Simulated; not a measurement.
# Pt6Pb2Re6Tm2, PBE: a self-consistent calculation at fixed positions

Program: an electronic-structure code (development build), plane waves with its own PAW datasets. The cell is a stack of two films. It was generated, and needn't be a real material.

## Input

Lengths are in Å, energies in eV and positions fractional. Keys for the starting density, mixing and convergence are left out.

```yaml
crystal:
  lattice:
    - [3.994838, -0.03202, 0.049824]
    - [-0.03202, 3.892208, -0.070744]
    - [0.206683, -0.293462, 16.963638]
  atoms:
    - { symbol: Pt, position: [0.468956, 0.304846, 0.194988] }
    - { symbol: Pt, position: [0.451969, 0.301978, 0.42872] }
    - { symbol: Pt, position: [0.964816, 0.741786, 0.179056] }
    - { symbol: Pt, position: [0.028315, 0.809105, 0.438979] }
    - { symbol: Pt, position: [0.977503, 0.278145, 0.063796] }
    - { symbol: Pt, position: [0.967102, 0.252211, 0.308782] }
    - { symbol: Pb, position: [0.445981, 0.809048, 0.073038] }
    - { symbol: Pb, position: [0.522304, 0.772264, 0.307268] }
    - { symbol: Re, position: [0.903829, 0.091326, 0.690752] }
    - { symbol: Re, position: [0.894294, 0.019886, 0.909577] }
    - { symbol: Re, position: [0.879958, 0.564915, 0.574885] }
    - { symbol: Re, position: [0.877753, 0.596759, 0.790615] }
    - { symbol: Re, position: [0.365356, 0.575004, 0.684234] }
    - { symbol: Re, position: [0.351821, 0.537073, 0.923675] }
    - { symbol: Tm, position: [0.385582, 0.06623, 0.578888] }
    - { symbol: Tm, position: [0.382219, 0.096883, 0.806545] }
kpoints:
  mp_grid: { grid: [5, 5, 1], shift: [0.5, 0.0, 0.5] }
magnetization:
  spin_polarized: false
scf:
  occupations: { method: fermi_dirac }
  lower_state_search: "off"
hamiltonian:
  pseudopotentials: { kind: paw }
  xc: pbe
basis:
  ecutwfc: 420
```

## Result

- Free energy: -189972.9742 eV per cell, -11873.3109 eV per atom (its zero depends on the PAW datasets)
- Energy extrapolated to zero smearing: -189972.6103 eV per cell
- Valence electrons: 272
- k-points at the start of the run: 13
- Spin: not polarised

Electrons near each atom are the smooth valence density's integral over a sphere (radii in Å: Pt 1.40, Pb 1.40, Re 1.40, Tm 1.40). The spheres may overlap, only waves up to 11 Å⁻¹ are summed, and the values aren't ionic charges.

| Atom | Electrons |
|---|---|
| Pt 1 | 17.22 |
| Pt 2 | 17.08 |
| Pt 3 | 17.25 |
| Pt 4 | 17.08 |
| Pt 5 | 17.12 |
| Pt 6 | 17.16 |
| Pb 7 | 12.36 |
| Pb 8 | 12.39 |
| Re 9 | 14.12 |
| Re 10 | 13.77 |
| Re 11 | 13.78 |
| Re 12 | 14.04 |
| Re 13 | 14.11 |
| Re 14 | 13.68 |
| Tm 15 | 21.60 |
| Tm 16 | 21.78 |

Long-wave Fourier components of the smooth valence density, as its integral over the cell times exp(-iG·r), in electrons:

| h k l | d, Å | Re | Im |
|---|---|---|---|
| 0 0 1 | 16.952 | -8.66 | 5.60 |
| 0 0 2 | 8.476 | -17.7 | -5.60 |
| 0 0 3 | 5.651 | -13.6 | -2.19 |
| 0 0 4 | 4.238 | -16.4 | -7.36 |
| 1 0 0 | 3.994 | 0.09 | -16.9 |
| 1 0 1 | 3.908 | 16.4 | -4.32 |
| 0 1 0 | 3.890 | 10.6 | -15.1 |
| 1 0 -1 | 3.866 | -2.96 | 12.8 |
| 0 1 -1 | 3.821 | -5.27 | -12.3 |
| 0 1 1 | 3.763 | -4.04 | 13.4 |
| 1 0 2 | 3.647 | 4.25 | -8.27 |
| 0 1 -2 | 3.584 | -1.54 | 0.00 |
| 1 0 -2 | 3.579 | 2.34 | -7.08 |
| 0 1 2 | 3.489 | 5.71 | 8.14 |

This state isn't known to be the ground state.
